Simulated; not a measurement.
# O7SrAl2B2, PBE: a self-consistent calculation at fixed positions

Program: an electronic-structure code (development build), plane waves with its own PAW datasets. The cell is strained, with displaced atoms. It was generated, and needn't be a real material.

## Input

Lengths are in Å, energies in eV and positions fractional. Keys for the starting density, mixing and convergence are left out.

```yaml
crystal:
  lattice:
    - [2.533377, 4.295652, 0.030479]
    - [-2.514322, 4.284651, 0.054368]
    - [-0.045219, -2.780397, 8.05057]
  atoms:
    - { symbol: O, position: [0.459808, 0.541413, 0.508428] }
    - { symbol: O, position: [0.277791, 0.992286, 0.799286] }
    - { symbol: O, position: [0.520339, 0.311483, 0.784507] }
    - { symbol: O, position: [0.972861, 0.503443, 0.794662] }
    - { symbol: O, position: [0.512937, 0.007334, 0.213476] }
    - { symbol: O, position: [0.043882, 0.697247, 0.20932] }
    - { symbol: O, position: [0.693758, 0.489994, 0.210471] }
    - { symbol: Sr, position: [0.980175, 0.014709, 0.018671] }
    - { symbol: Al, position: [0.588687, 0.603056, 0.734734] }
    - { symbol: Al, position: [0.440472, 0.418857, 0.287256] }
    - { symbol: B, position: [0.748619, 0.746671, 0.207741] }
    - { symbol: B, position: [0.286761, 0.264688, 0.778172] }
kpoints:
  mp_grid: { grid: [4, 4, 3], shift: [0.5, 0.0, 0.5] }
magnetization:
  spin_polarized: false
scf:
  occupations: { method: fermi_dirac }
  lower_state_search: "off"
hamiltonian:
  pseudopotentials: { kind: paw }
  xc: pbe
basis:
  ecutwfc: 420
```

## Result

- Free energy: -8917.5079 eV per cell, -743.1257 eV per atom (its zero depends on the PAW datasets)
- Energy extrapolated to zero smearing: -8917.5079 eV per cell
- Valence electrons: 64
- k-points at the start of the run: 24
- Spin: not polarised

Electrons near each atom are the smooth valence density's integral over a sphere (radii in Å: O 0.95, Sr 1.40, Al 1.40, B 1.15). The spheres may overlap, only waves up to 11 Å⁻¹ are summed, and the values aren't ionic charges.

| Atom | Electrons |
|---|---|
| O 1 | 5.73 |
| O 2 | 5.85 |
| O 3 | 6.01 |
| O 4 | 5.91 |
| O 5 | 6.02 |
| O 6 | 5.94 |
| O 7 | 5.91 |
| Sr 8 | 8.03 |
| Al 9 | 3.97 |
| Al 10 | 3.68 |
| B 11 | 5.71 |
| B 12 | 5.24 |

Long-wave Fourier components of the smooth valence density, as its integral over the cell times exp(-iG·r), in electrons:

| h k l | d, Å | Re | Im |
|---|---|---|---|
| 0 0 1 | 8.077 | 11.7 | -0.66 |
| 1 0 0 | 4.292 | -4.18 | 0.02 |
| 0 1 0 | 4.287 | -4.67 | 0.91 |
| 1 1 -1 | 4.210 | -5.43 | 0.21 |
| 1 0 -1 | 4.099 | 1.58 | 2.32 |
| 1 1 0 | 4.069 | 2.77 | 0.15 |
| 0 1 -1 | 4.064 | 0.11 | -0.20 |
| 0 0 2 | 4.039 | -20.8 | -1.36 |
| 0 1 1 | 3.560 | 19.9 | -2.83 |
| 1 0 1 | 3.541 | 19.3 | 1.67 |
| 1 1 -2 | 3.469 | 15.8 | 1.80 |
| 1 1 1 | 3.244 | 0.39 | -0.52 |
| 1 0 -2 | 3.238 | -0.94 | -1.02 |
| 0 1 -2 | 3.205 | -0.71 | 1.43 |

This state isn't known to be the ground state.
